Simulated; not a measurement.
# KHoS2, a composed functional: a self-consistent calculation at fixed positions

Program: an electronic-structure code (development build), plane waves with its own PAW datasets. The cell is a known structure type with other elements put in, at an estimated volume. It was generated, and needn't be a real material.

## Input

Lengths are in Å, energies in eV and positions fractional. Keys for the starting density, mixing and convergence are left out.

```yaml
crystal:
  lattice:
    - [4.019757, 0.0, 0.0]
    - [-2.009879, 3.481217, 0.0]
    - [-2.009879, 1.160406, 7.236416]
  atoms:
    - { symbol: K, position: [0.0, 0.0, 0.0] }
    - { symbol: Ho, position: [0.5, 0.5, 0.5] }
    - { symbol: S, position: [0.23463, 0.76537, 0.70389] }
    - { symbol: S, position: [0.76537, 0.23463, 0.29611] }
kpoints:
  mp_grid: { grid: [5, 5, 3], shift: [0.5, 0.5, 0.0] }
magnetization:
  spin_polarized: false
scf:
  occupations: { method: fermi_dirac }
  lower_state_search: "off"
hamiltonian:
  pseudopotentials: { kind: paw }
  xc: { exchange: { rpbe: 0.26, rpw86: 0.74 }, correlation: lda }
basis:
  ecutwfc: 420
```

## Result

- Free energy: -14887.4438 eV per cell, -3721.8610 eV per atom (its zero depends on the PAW datasets)
- Energy extrapolated to zero smearing: -14887.1803 eV per cell
- Valence electrons: 42
- k-points at the start of the run: 24
- Spin: not polarised

Electrons near each atom are the smooth valence density's integral over a sphere (radii in Å: K 1.40, Ho 1.40, S 1.32). The spheres may overlap, only waves up to 11 Å⁻¹ are summed, and the values aren't ionic charges.

| Atom | Electrons |
|---|---|
| K 1 | 7.88 |
| Ho 2 | 18.90 |
| S 3 | 5.44 |
| S 4 | 5.44 |

Long-wave Fourier components of the smooth valence density, as its integral over the cell times exp(-iG·r), in electrons:

| h k l | d, Å | Re | Im |
|---|---|---|---|
| 0 0 1 | 7.236 | -14.2 | 0.00 |
| 0 0 2 | 3.618 | 15.0 | 0.00 |
| 1 -1 -1 | 3.437 | -8.38 | 0.00 |
| 0 1 0 | 3.437 | -8.38 | 0.00 |
| 1 0 0 | 3.437 | -8.38 | 0.00 |
| 1 0 -1 | 3.315 | 13.6 | 0.00 |
| 1 -1 0 | 3.315 | 13.6 | 0.00 |
| 0 1 1 | 3.315 | 13.6 | 0.00 |
| 0 1 -1 | 2.930 | 23.2 | 0.00 |
| 1 0 1 | 2.930 | 23.2 | 0.00 |
| 1 -1 -2 | 2.930 | 23.2 | 0.00 |
| 0 1 2 | 2.716 | -5.92 | 0.00 |
| 1 0 -2 | 2.716 | -5.92 | 0.00 |
| 1 -1 1 | 2.716 | -5.92 | 0.00 |

A later search on this cell and these settings reached a state 1.6 meV per atom lower, so the state above isn't the ground state.
